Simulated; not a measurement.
# Rb2CrCl4, a composed functional: a self-consistent calculation at fixed positions

Program: an electronic-structure code (development build), plane waves with its own PAW datasets. The cell is disordered. It was generated, and needn't be a real material.

## Input

Lengths are in Å, energies in eV and positions fractional. Keys for the starting density, mixing and convergence are left out.

```yaml
crystal:
  lattice:
    - [5.198966, 1.217955, -0.156183]
    - [-0.464287, 6.479399, 0.269201]
    - [0.558272, 1.30607, 6.916694]
  atoms:
    - { symbol: Rb, position: [0.919536, 0.77343, 0.734946] }
    - { symbol: Rb, position: [0.788463, 0.136812, 0.112193] }
    - { symbol: Cr, position: [0.262149, 0.079372, 0.388769] }
    - { symbol: Cl, position: [0.520264, 0.669396, 0.4594] }
    - { symbol: Cl, position: [0.52153, 0.276549, 0.575841] }
    - { symbol: Cl, position: [0.278502, 0.359771, 0.932823] }
    - { symbol: Cl, position: [0.968644, 0.298585, 0.641406] }
kpoints:
  mp_grid: { grid: [4, 3, 3], shift: [0.0, 0.0, 0.5] }
magnetization:
  spin_polarized: false
scf:
  occupations: { method: fermi_dirac, width: 0.114 }
  lower_state_search: "off"
hamiltonian:
  pseudopotentials: { kind: paw }
  xc:
    exchange: { pbe: { weight: 1.0, kappa: 0.63, mu: 0.1623 } }
    correlation: lda
basis:
  ecutwfc: 420
```

## Result

- Free energy: -14268.0644 eV per cell, -2038.2949 eV per atom (its zero depends on the PAW datasets)
- Energy extrapolated to zero smearing: -14267.7615 eV per cell
- Valence electrons: 60
- k-points at the start of the run: 19
- Spin: not polarised

Electrons near each atom are the smooth valence density's integral over a sphere (radii in Å: Rb 1.40, Cr 1.40, Cl 1.28). The spheres may overlap, only waves up to 11 Å⁻¹ are summed, and the values aren't ionic charges.

| Atom | Electrons |
|---|---|
| Rb 1 | 7.46 |
| Rb 2 | 7.47 |
| Cr 3 | 12.72 |
| Cl 4 | 6.17 |
| Cl 5 | 6.19 |
| Cl 6 | 6.20 |
| Cl 7 | 6.19 |

Long-wave Fourier components of the smooth valence density, as its integral over the cell times exp(-iG·r), in electrons:

| h k l | d, Å | Re | Im |
|---|---|---|---|
| 0 0 1 | 6.878 | -14.6 | 3.10 |
| 0 1 0 | 6.280 | 6.95 | -15.5 |
| 1 0 0 | 5.267 | -0.32 | -5.39 |
| 0 1 1 | 5.210 | -7.31 | -11.6 |
| 1 1 0 | 4.348 | -3.50 | -2.16 |
| 1 0 1 | 4.305 | 1.46 | 13.4 |
| 0 1 -1 | 4.220 | -0.46 | 9.59 |
| 1 0 -1 | 4.069 | 11.4 | -1.13 |
| 1 1 1 | 4.043 | -7.46 | 12.3 |
| 1 -1 0 | 3.782 | 9.12 | -3.93 |
| 0 0 2 | 3.439 | 5.82 | 2.02 |
| 1 -1 -1 | 3.438 | -2.97 | 8.97 |
| 1 1 -1 | 3.392 | 12.3 | 15.6 |
| 0 1 2 | 3.322 | -6.49 | -2.35 |

This state isn't known to be the ground state.
